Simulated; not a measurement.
# Co8Cr16, r2SCAN: a self-consistent calculation at fixed positions

Program: an electronic-structure code (development build), plane waves with its own PAW datasets. The cell is strained, with displaced atoms. It was generated, and needn't be a real material.

## Input

Lengths are in Å, energies in eV and positions fractional. Keys for the starting density, mixing and convergence are left out.

```yaml
crystal:
  lattice:
    - [-4.300823, 0.142307, 4.255571]
    - [4.366366, -8.287366, 4.036499]
    - [4.144879, 8.350495, 4.384243]
  atoms:
    - { symbol: Co, position: [0.987699, 0.996764, 0.997716] }
    - { symbol: Co, position: [0.005478, 0.501165, 0.506743] }
    - { symbol: Co, position: [0.493452, 0.000629, 0.499797] }
    - { symbol: Co, position: [0.507625, 0.495965, 0.996447] }
    - { symbol: Co, position: [0.986502, 0.123931, 0.369543] }
    - { symbol: Co, position: [0.007689, 0.62025, 0.872706] }
    - { symbol: Co, position: [0.501533, 0.12798, 0.873977] }
    - { symbol: Co, position: [0.502729, 0.62815, 0.377277] }
    - { symbol: Cr, position: [0.999604, 0.316181, 0.939072] }
    - { symbol: Cr, position: [0.994957, 0.821739, 0.440723] }
    - { symbol: Cr, position: [0.501858, 0.309291, 0.433357] }
    - { symbol: Cr, position: [0.491823, 0.807466, 0.94465] }
    - { symbol: Cr, position: [0.251588, 0.314005, 0.185947] }
    - { symbol: Cr, position: [0.242742, 0.818454, 0.688566] }
    - { symbol: Cr, position: [0.752108, 0.312163, 0.691784] }
    - { symbol: Cr, position: [0.750091, 0.812722, 0.191925] }
    - { symbol: Cr, position: [0.247825, 0.310787, 0.682667] }
    - { symbol: Cr, position: [0.242107, 0.80709, 0.180882] }
    - { symbol: Cr, position: [0.746228, 0.308664, 0.1869] }
    - { symbol: Cr, position: [0.750792, 0.815406, 0.684245] }
    - { symbol: Cr, position: [0.99745, 0.068035, 0.697836] }
    - { symbol: Cr, position: [0.999234, 0.560503, 0.197683] }
    - { symbol: Cr, position: [0.489992, 0.057007, 0.185267] }
    - { symbol: Cr, position: [0.498489, 0.561005, 0.688782] }
kpoints:
  mp_grid: { grid: [3, 2, 2], shift: [0.5, 0.5, 0.5] }
magnetization:
  spin_polarized: false
scf:
  occupations: { method: fermi_dirac }
  lower_state_search: "off"
hamiltonian:
  pseudopotentials: { kind: paw }
  xc: r2scan
basis:
  ecutwfc: 500
```

## Result

- Free energy: -95090.2267 eV per cell, -3962.0928 eV per atom (its zero depends on the PAW datasets)
- Energy extrapolated to zero smearing: -95088.9278 eV per cell
- Valence electrons: 360
- k-points at the start of the run: 6
- Spin: not polarised

Electrons near each atom are the smooth valence density's integral over a sphere (radii in Å: Co 1.39, Cr 1.40). The spheres may overlap, only waves up to 11 Å⁻¹ are summed, and the values aren't ionic charges.

| Atom | Electrons |
|---|---|
| Co 1 | 15.74 |
| Co 2 | 15.73 |
| Co 3 | 15.74 |
| Co 4 | 15.74 |
| Co 5 | 15.74 |
| Co 6 | 15.74 |
| Co 7 | 15.74 |
| Co 8 | 15.74 |
| Cr 9 | 12.65 |
| Cr 10 | 12.66 |
| Cr 11 | 12.64 |
| Cr 12 | 12.67 |
| Cr 13 | 12.63 |
| Cr 14 | 12.61 |
| Cr 15 | 12.62 |
| Cr 16 | 12.62 |
| Cr 17 | 12.68 |
| Cr 18 | 12.70 |
| Cr 19 | 12.68 |
| Cr 20 | 12.67 |
| Cr 21 | 12.69 |
| Cr 22 | 12.67 |
| Cr 23 | 12.66 |
| Cr 24 | 12.65 |

Long-wave Fourier components of the smooth valence density, as its integral over the cell times exp(-iG·r), in electrons:

| h k l | d, Å | Re | Im |
|---|---|---|---|
| 0 0 1 | 9.766 | 0.72 | 0.72 |
| 0 1 0 | 9.664 | 0.53 | -0.97 |
| 0 1 -1 | 8.312 | -1.71 | 0.31 |
| 1 0 0 | 6.045 | 1.12 | 1.08 |
| 0 1 1 | 5.986 | 0.69 | -2.08 |
| 1 -1 0 | 5.212 | -1.34 | 0.80 |
| 1 0 1 | 5.184 | 1.05 | 1.37 |
| 1 0 -1 | 5.096 | -1.81 | -1.89 |
| 0 1 -2 | 5.050 | -1.39 | 2.71 |
| 1 1 0 | 5.042 | 2.06 | 2.39 |
| 0 2 -1 | 5.008 | -1.03 | -1.23 |
| 1 -1 1 | 5.004 | -7.03 | 5.88 |
| 0 0 2 | 4.883 | -8.22 | -6.13 |
| 0 2 0 | 4.832 | -5.72 | 8.27 |

This state isn't known to be the ground state.
